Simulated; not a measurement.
# Ba3F6, PBE: a self-consistent calculation at fixed positions

Program: an electronic-structure code (development build), plane waves with its own PAW datasets. The cell is a slab in vacuum. It was generated, and needn't be a real material.

## Input

Lengths are in Å, energies in eV and positions fractional. Keys for the starting density, mixing and convergence are left out.

```yaml
crystal:
  lattice:
    - [4.202711, 0.0, 0.0]
    - [2.177401, -3.497292, 0.0]
    - [0.0, 0.0, 25.81438206]
  atoms:
    - { symbol: Ba, position: [0.170229, 0.207277, 0.36298885] }
    - { symbol: Ba, position: [0.452389, 0.604091, 0.49887902] }
    - { symbol: Ba, position: [0.775474, 0.960192, 0.64374784] }
    - { symbol: F, position: [0.472438, 0.553622, 0.3933001] }
    - { symbol: F, position: [0.791257, 0.961078, 0.53110348] }
    - { symbol: F, position: [0.1097, 0.377944, 0.67408064] }
    - { symbol: F, position: [0.827882, 0.848214, 0.32591936] }
    - { symbol: F, position: [0.133589, 0.268943, 0.46075475] }
    - { symbol: F, position: [0.465461, 0.651223, 0.60475127] }
kpoints:
  mp_grid: { grid: [5, 5, 1], shift: [0.0, 0.0, 0.0] }
magnetization:
  spin_polarized: false
scf:
  occupations: { method: fermi_dirac }
hamiltonian:
  pseudopotentials: { kind: paw }
  xc: pbe
basis:
  ecutwfc: 420
efield:
  axis: 3
  dipole_correction: true
  amplitude: -0.246
```

## Result

- Free energy: -22715.2328 eV per cell, -2523.9148 eV per atom (its zero depends on the PAW datasets)
- Energy extrapolated to zero smearing: -22715.2327 eV per cell
- Valence electrons: 72
- k-points at the start of the run: 13
- Spin: not polarised

Electrons near each atom are the smooth valence density's integral over a sphere (radii in Å: Ba 1.40, F 0.96). The spheres may overlap, only waves up to 11 Å⁻¹ are summed, and the values aren't ionic charges.

| Atom | Electrons |
|---|---|
| Ba 1 | 7.48 |
| Ba 2 | 7.46 |
| Ba 3 | 7.51 |
| F 4 | 6.74 |
| F 5 | 6.73 |
| F 6 | 6.75 |
| F 7 | 6.71 |
| F 8 | 6.74 |
| F 9 | 6.72 |

Long-wave Fourier components of the smooth valence density, as its integral over the cell times exp(-iG·r), in electrons:

| h k l | d, Å | Re | Im |
|---|---|---|---|
| 0 0 1 | 25.814 | -53.4 | -0.25 |
| 0 0 2 | 12.907 | 13.6 | 0.97 |
| 0 0 3 | 8.605 | 14.9 | -1.84 |
| 0 0 4 | 6.454 | -14.4 | 1.97 |
| 0 0 5 | 5.163 | -4.65 | -0.98 |
| 0 0 6 | 4.302 | 18.8 | -0.47 |
| 0 0 7 | 3.688 | -16.3 | 1.26 |
| 1 1 0 | 3.637 | -2.51 | 2.26 |
| 1 1 1 | 3.601 | -2.49 | -0.46 |
| 1 1 -1 | 3.601 | -0.46 | 0.52 |
| 1 0 0 | 3.568 | -0.22 | -0.34 |
| 1 0 1 | 3.534 | 2.48 | 0.90 |
| 1 0 -1 | 3.534 | 3.41 | 1.00 |
| 1 1 2 | 3.501 | 11.8 | -4.75 |

This state isn't known to be the ground state.
